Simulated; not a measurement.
# Zn2Al4N8, r2SCAN: a self-consistent calculation at fixed positions

Program: an electronic-structure code (development build), plane waves with its own PAW datasets. The cell is a known structure type with other elements put in, at an estimated volume. It was generated, and needn't be a real material.

## Input

Lengths are in Å, energies in eV and positions fractional. Keys for the starting density, mixing and convergence are left out.

```yaml
crystal:
  lattice:
    - [0.0, 4.043667, 4.043667]
    - [4.043667, 0.0, 4.043667]
    - [4.043667, 4.043667, 0.0]
  atoms:
    - { symbol: Zn, position: [0.125, 0.125, 0.125] }
    - { symbol: Zn, position: [0.875, 0.875, 0.875] }
    - { symbol: Al, position: [0.5, 0.5, 0.5] }
    - { symbol: Al, position: [0.0, 0.5, 0.5] }
    - { symbol: Al, position: [0.5, 0.5, 0.0] }
    - { symbol: Al, position: [0.5, 0.0, 0.5] }
    - { symbol: "N", position: [0.2641, 0.2641, 0.2641] }
    - { symbol: "N", position: [0.2923, 0.7359, 0.7359] }
    - { symbol: "N", position: [0.2641, 0.2641, 0.7077] }
    - { symbol: "N", position: [0.7359, 0.2923, 0.7359] }
    - { symbol: "N", position: [0.7077, 0.2641, 0.2641] }
    - { symbol: "N", position: [0.7359, 0.7359, 0.7359] }
    - { symbol: "N", position: [0.2641, 0.7077, 0.2641] }
    - { symbol: "N", position: [0.7359, 0.7359, 0.2923] }
kpoints:
  mp_grid: { grid: [4, 4, 4], shift: [0.0, 0.0, 0.0] }
magnetization:
  spin_polarized: false
scf:
  occupations: { method: fermi_dirac }
  lower_state_search: "off"
hamiltonian:
  pseudopotentials: { kind: paw }
  xc: r2scan
basis:
  ecutwfc: 500
```

## Result

- Free energy: -11889.6713 eV per cell, -849.2622 eV per atom (its zero depends on the PAW datasets)
- Energy extrapolated to zero smearing: -11889.4920 eV per cell
- Valence electrons: 76
- k-points at the start of the run: 8
- Spin: not polarised

Electrons near each atom are the smooth valence density's integral over a sphere (radii in Å: Zn 1.40, Al 1.40, N 1.02). The spheres may overlap, only waves up to 11 Å⁻¹ are summed, and the values aren't ionic charges.

| Atom | Electrons |
|---|---|
| Zn 1 | 12.03 |
| Zn 2 | 12.03 |
| Al 3 | 4.04 |
| Al 4 | 4.04 |
| Al 5 | 4.04 |
| Al 6 | 4.04 |
| N 7 | 4.97 |
| N 8 | 4.97 |
| N 9 | 4.97 |
| N 10 | 4.97 |
| N 11 | 4.97 |
| N 12 | 4.97 |
| N 13 | 4.97 |
| N 14 | 4.97 |

Long-wave Fourier components of the smooth valence density, as its integral over the cell times exp(-iG·r), in electrons:

| h k l | d, Å | Re | Im |
|---|---|---|---|
| 0 0 1 | 4.669 | 6.65 | 0.00 |
| 0 1 0 | 4.669 | 6.65 | 0.00 |
| 1 0 0 | 4.669 | 6.65 | 0.00 |
| 1 1 1 | 4.669 | -6.65 | 0.00 |
| 0 1 -1 | 2.859 | 17.0 | 0.00 |
| 1 0 -1 | 2.859 | 17.0 | 0.00 |
| 1 1 2 | 2.859 | -17.0 | 0.00 |
| 1 2 1 | 2.859 | -17.0 | 0.00 |
| 1 -1 0 | 2.859 | 17.0 | 0.00 |
| 2 1 1 | 2.859 | -17.0 | 0.00 |
| 0 1 2 | 2.438 | -9.69 | 0.00 |
| 0 2 1 | 2.438 | -9.69 | 0.00 |
| 1 0 2 | 2.438 | -9.69 | 0.00 |
| 1 1 -1 | 2.438 | 9.69 | 0.00 |

This state isn't known to be the ground state.
